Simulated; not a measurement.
# Sr2Se2, r2SCAN: a self-consistent calculation at fixed positions

Program: an electronic-structure code (development build), plane waves with its own PAW datasets. The cell is strained, with displaced atoms. It was generated, and needn't be a real material.

## Input

Lengths are in Å, energies in eV and positions fractional. Keys for the starting density, mixing and convergence are left out.

```yaml
crystal:
  lattice:
    - [-3.201118, 6.439746, 3.020715]
    - [3.151979, -0.11391, 3.199397]
    - [3.035192, 3.135471, 0.002877]
  atoms:
    - { symbol: Sr, position: [0.982452, 0.987738, 0.997186] }
    - { symbol: Sr, position: [0.508498, 0.585018, 0.927644] }
    - { symbol: Se, position: [0.204478, 0.690503, 0.4978] }
    - { symbol: Se, position: [0.775998, 0.284825, 0.500322] }
kpoints:
  mp_grid: { grid: [3, 5, 5], shift: [0.5, 0.5, 0.5] }
magnetization:
  spin_polarized: false
scf:
  occupations: { method: fermi_dirac }
  lower_state_search: "off"
hamiltonian:
  pseudopotentials: { kind: paw }
  xc: r2scan
basis:
  ecutwfc: 500
```

## Result

- Free energy: -18075.2380 eV per cell, -4518.8095 eV per atom (its zero depends on the PAW datasets)
- Energy extrapolated to zero smearing: -18075.2380 eV per cell
- Valence electrons: 52
- k-points at the start of the run: 38
- Spin: not polarised

Electrons near each atom are the smooth valence density's integral over a sphere (radii in Å: Sr 1.40, Se 1.40). The spheres may overlap, only waves up to 11 Å⁻¹ are summed, and the values aren't ionic charges.

| Atom | Electrons |
|---|---|
| Sr 1 | 8.07 |
| Sr 2 | 7.97 |
| Se 3 | 15.12 |
| Se 4 | 15.18 |

Long-wave Fourier components of the smooth valence density, as the integral over the cell of the density times exp(-iG·r), in electrons:

| h k l | d, Å | Re | Im |
|---|---|---|---|
| 1 0 0 | 7.252 | 6.71 | 1.72 |
| 0 1 0 | 3.875 | -6.55 | 2.89 |
| 1 0 1 | 3.816 | -5.36 | -1.94 |
| 1 -1 0 | 3.765 | -14.1 | 3.29 |
| 0 1 1 | 3.734 | 7.51 | 1.64 |
| 2 0 0 | 3.626 | -11.0 | -2.08 |
| 1 1 1 | 3.590 | -9.92 | -2.65 |
| 0 0 1 | 3.583 | -13.8 | 2.41 |
| 2 0 1 | 3.203 | 30.0 | 5.51 |
| 1 1 0 | 3.151 | 28.4 | 0.94 |
| 1 -1 -1 | 3.103 | 32.0 | -0.29 |
| 2 -1 0 | 2.982 | -2.87 | -1.42 |
| 2 1 1 | 2.869 | -14.3 | -0.78 |
| 1 0 -1 | 2.827 | -3.90 | 2.26 |

This state isn't known to be the ground state.
